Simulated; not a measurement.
# Rb2Ga6C2H2, r2SCAN: a self-consistent calculation at fixed positions

Program: an electronic-structure code (development build), plane waves with its own PAW datasets. The cell is a known structure type with other elements put in, then strained and with its atoms displaced. It was generated, and needn't be a real material.

## Input

Lengths are in Å, energies in eV and positions fractional. Keys for the starting density, mixing and convergence are left out.

```yaml
crystal:
  lattice:
    - [-0.315574, 6.427274, -0.006275]
    - [8.126547, 3.205702, 0.004687]
    - [1.06787, 0.003853, -4.256081]
  atoms:
    - { symbol: Rb, position: [0.330028, 0.324078, 0.702563] }
    - { symbol: Rb, position: [0.673188, 0.675971, 0.295781] }
    - { symbol: Ga, position: [0.799269, 0.376914, 0.909746] }
    - { symbol: Ga, position: [0.201953, 0.622897, 0.094368] }
    - { symbol: Ga, position: [0.716492, 0.150017, 0.273173] }
    - { symbol: Ga, position: [0.279129, 0.84978, 0.728595] }
    - { symbol: Ga, position: [0.101172, 0.157084, 0.265777] }
    - { symbol: Ga, position: [0.9019, 0.842352, 0.735225] }
    - { symbol: C, position: [0.878021, 0.232404, 0.13277] }
    - { symbol: C, position: [0.116774, 0.766354, 0.86596] }
    - { symbol: H, position: [0.807419, 0.04375, 0.454419] }
    - { symbol: H, position: [0.192815, 0.95524, 0.543868] }
kpoints:
  mp_grid: { grid: [3, 3, 4], shift: [0.0, 0.0, 0.0] }
magnetization:
  spin_polarized: false
scf:
  occupations: { method: methfessel_paxton, width: 0.0146 }
  lower_state_search: "off"
hamiltonian:
  pseudopotentials: { kind: paw }
  xc: r2scan
basis:
  ecutwfc: 500
```

## Result

- Free energy: -29785.8976 eV per cell, -2482.1581 eV per atom (its zero depends on the PAW datasets)
- Energy extrapolated to zero smearing: -29785.8975 eV per cell
- Valence electrons: 106
- k-points at the start of the run: 19
- Spin: not polarised

Electrons near each atom are the smooth valence density's integral over a sphere (radii in Å: Rb 1.40, Ga 1.40, C 1.06, H 0.66). The spheres may overlap, only waves up to 11 Å⁻¹ are summed, and the values aren't ionic charges.

| Atom | Electrons |
|---|---|
| Rb 1 | 7.53 |
| Rb 2 | 7.53 |
| Ga 3 | 13.65 |
| Ga 4 | 13.62 |
| Ga 5 | 13.84 |
| Ga 6 | 13.84 |
| Ga 7 | 13.44 |
| Ga 8 | 13.60 |
| C 9 | 6.39 |
| C 10 | 6.55 |
| H 11 | 1.20 |
| H 12 | 1.21 |

Long-wave Fourier components of the smooth valence density, as its integral over the cell times exp(-iG·r), in electrons:

| h k l | d, Å | Re | Im |
|---|---|---|---|
| 0 1 0 | 8.027 | 5.80 | 0.03 |
| 1 0 0 | 6.070 | 20.2 | -0.12 |
| 1 1 0 | 5.868 | 23.3 | 0.39 |
| 0 0 1 | 4.257 | 12.0 | -0.22 |
| 1 -1 0 | 4.215 | -10.1 | -0.56 |
| 0 1 1 | 4.206 | -36.6 | 0.18 |
| 1 2 0 | 4.017 | -8.21 | 0.28 |
| 0 2 0 | 4.014 | -25.5 | -0.09 |
| 1 0 -1 | 3.642 | -1.27 | -0.17 |
| 1 1 1 | 3.604 | 3.69 | 0.07 |
| 0 1 -1 | 3.433 | 6.78 | -0.04 |
| 0 2 1 | 3.354 | -56.3 | 0.09 |
| 1 0 1 | 3.347 | 15.7 | 0.49 |
| 1 -1 -1 | 3.327 | -42.3 | -0.19 |

This state isn't known to be the ground state.
